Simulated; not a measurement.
# Ca4Mg8As8, r2SCAN: a self-consistent calculation at fixed positions

Program: an electronic-structure code (development build), plane waves with its own PAW datasets. The cell is a slab in vacuum. It was generated, and needn't be a real material.

## Input

Lengths are in Å, energies in eV and positions fractional. Keys for the starting density, mixing and convergence are left out.

```yaml
crystal:
  lattice:
    - [8.450749, 0.0, 0.0]
    - [1.176079, 4.177895, 0.0]
    - [0.0, 0.0, 29.89388475]
  atoms:
    - { symbol: Ca, position: [0.137126, 0.388104, 0.71566091] }
    - { symbol: Ca, position: [0.740537, 0.5984, 0.3823459] }
    - { symbol: Ca, position: [0.55324, 0.161074, 0.49540358] }
    - { symbol: Ca, position: [0.346653, 0.825204, 0.61685355] }
    - { symbol: Mg, position: [0.546627, 0.167514, 0.30322215] }
    - { symbol: Mg, position: [0.369275, 0.758, 0.41372449] }
    - { symbol: Mg, position: [0.154532, 0.341293, 0.52756331] }
    - { symbol: Mg, position: [0.898633, 0.021629, 0.64943804] }
    - { symbol: Mg, position: [0.234444, 0.367857, 0.35924981] }
    - { symbol: Mg, position: [0.998708, 0.022437, 0.46519457] }
    - { symbol: Mg, position: [0.764272, 0.621369, 0.58771955] }
    - { symbol: Mg, position: [0.560739, 0.18161, 0.6857956] }
    - { symbol: As, position: [0.059111, 0.891649, 0.37677666] }
    - { symbol: As, position: [0.826775, 0.504073, 0.48993652] }
    - { symbol: As, position: [0.622227, 0.180981, 0.60055286] }
    - { symbol: As, position: [0.382361, 0.786077, 0.70898796] }
    - { symbol: As, position: [0.705884, 0.667897, 0.28433909] }
    - { symbol: As, position: [0.498795, 0.273541, 0.39087498] }
    - { symbol: As, position: [0.295348, 0.837099, 0.49602933] }
    - { symbol: As, position: [0.068258, 0.442558, 0.61592633] }
kpoints:
  mp_grid: { grid: [3, 4, 1], shift: [0.0, 0.5, 0.0] }
magnetization:
  spin_polarized: false
scf:
  occupations: { method: fermi_dirac }
  lower_state_search: "off"
hamiltonian:
  pseudopotentials: { kind: paw }
  xc: r2scan
efield:
  axis: 3
  dipole_correction: true
  amplitude: -0.164
basis:
  ecutwfc: 500
```

## Result

- Free energy: -61626.2190 eV per cell, -3081.3109 eV per atom (its zero depends on the PAW datasets)
- Energy extrapolated to zero smearing: -61626.0565 eV per cell
- Valence electrons: 240
- k-points at the start of the run: 6
- Spin: not polarised

Electrons near each atom are the smooth valence density's integral over a sphere (radii in Å: Ca 1.40, Mg 1.40, As 1.40). The spheres may overlap, only waves up to 11 Å⁻¹ are summed, and the values aren't ionic charges.

| Atom | Electrons |
|---|---|
| Ca 1 | 8.35 |
| Ca 2 | 8.39 |
| Ca 3 | 8.38 |
| Ca 4 | 8.41 |
| Mg 5 | 9.03 |
| Mg 6 | 9.31 |
| Mg 7 | 8.98 |
| Mg 8 | 8.91 |
| Mg 9 | 9.13 |
| Mg 10 | 9.09 |
| Mg 11 | 9.08 |
| Mg 12 | 8.88 |
| As 13 | 14.12 |
| As 14 | 14.19 |
| As 15 | 14.32 |
| As 16 | 14.16 |
| As 17 | 13.94 |
| As 18 | 14.48 |
| As 19 | 14.32 |
| As 20 | 14.20 |

Long-wave Fourier components of the smooth valence density, as its integral over the cell times exp(-iG·r), in electrons:

| h k l | d, Å | Re | Im |
|---|---|---|---|
| 0 0 1 | 29.894 | -165 | 6.52 |
| 0 0 2 | 14.947 | 23.0 | -1.57 |
| 0 0 3 | 9.965 | 47.0 | -9.38 |
| 1 0 0 | 8.135 | -18.4 | -3.12 |
| 1 0 1 | 7.849 | 19.8 | 10.5 |
| 1 0 -1 | 7.849 | -11.8 | -2.57 |
| 0 0 4 | 7.473 | -22.9 | 12.2 |
| 1 0 2 | 7.145 | 23.3 | -12.1 |
| 1 0 -2 | 7.145 | 12.9 | 3.09 |
| 1 0 3 | 6.301 | -50.7 | 6.79 |
| 1 0 -3 | 6.301 | 18.0 | -1.74 |
| 0 0 5 | 5.979 | -11.7 | -4.37 |
| 1 0 4 | 5.503 | 17.9 | -0.84 |
| 1 0 -4 | 5.503 | -26.6 | 0.34 |

This state isn't known to be the ground state.
